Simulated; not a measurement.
# Ru2As4, a composed functional: a self-consistent calculation at fixed positions

Program: an electronic-structure code (development build), plane waves with its own PAW datasets. The cell is strained, with displaced atoms. It was generated, and needn't be a real material.

## Input

Lengths are in Å, energies in eV and positions fractional. Keys for the starting density, mixing and convergence are left out.

```yaml
crystal:
  lattice:
    - [5.546265, -0.025338, 0.08578]
    - [-0.028865, 6.311434, 0.061669]
    - [0.046913, 0.029606, 3.033588]
  atoms:
    - { symbol: Ru, position: [0.014434, 0.006744, 0.013293] }
    - { symbol: Ru, position: [0.516579, 0.507239, 0.521212] }
    - { symbol: As, position: [0.178771, 0.379673, 0.983154] }
    - { symbol: As, position: [0.843376, 0.639217, 0.996689] }
    - { symbol: As, position: [0.680337, 0.141371, 0.496815] }
    - { symbol: As, position: [0.303155, 0.857395, 0.515063] }
kpoints:
  mp_grid: { grid: [3, 3, 6], shift: [0.5, 0.0, 0.5] }
magnetization:
  spin_polarized: false
scf:
  occupations: { method: fermi_dirac }
  lower_state_search: "off"
hamiltonian:
  pseudopotentials: { kind: paw }
  xc: { exchange: { b88: 0.36, rpbe: 0.64 }, correlation: vwn5 }
basis:
  ecutwfc: 420
```

## Result

- Free energy: -31482.4425 eV per cell, -5247.0737 eV per atom (its zero depends on the PAW datasets)
- Energy extrapolated to zero smearing: -31482.4348 eV per cell
- Valence electrons: 92
- k-points at the start of the run: 27
- Spin: not polarised

Electrons near each atom are the smooth valence density's integral over a sphere (radii in Å: Ru 1.40, As 1.40). The spheres may overlap, only waves up to 11 Å⁻¹ are summed, and the values aren't ionic charges.

| Atom | Electrons |
|---|---|
| Ru 1 | 15.44 |
| Ru 2 | 15.37 |
| As 3 | 14.22 |
| As 4 | 14.26 |
| As 5 | 14.13 |
| As 6 | 14.28 |

Long-wave Fourier components of the smooth valence density, as its integral over the cell times exp(-iG·r), in electrons:

| h k l | d, Å | Re | Im |
|---|---|---|---|
| 0 1 0 | 6.310 | -1.49 | 1.20 |
| 1 0 0 | 5.544 | 3.05 | -1.22 |
| 1 -1 0 | 4.185 | 8.58 | -2.49 |
| 1 1 0 | 4.145 | 12.7 | 0.16 |
| 0 2 0 | 3.155 | 14.5 | -1.63 |
| 0 0 1 | 3.032 | 0.05 | 2.53 |
| 2 0 0 | 2.772 | -5.63 | -3.53 |
| 0 1 1 | 2.754 | -7.45 | -2.34 |
| 1 -2 0 | 2.754 | -32.5 | -1.49 |
| 1 2 0 | 2.731 | 33.9 | -1.66 |
| 0 1 -1 | 2.712 | -6.68 | 2.36 |
| 1 0 1 | 2.696 | 35.2 | -3.57 |
| 1 0 -1 | 2.626 | 31.3 | -0.40 |
| 2 -1 0 | 2.547 | 19.1 | -1.07 |

This state isn't known to be the ground state.
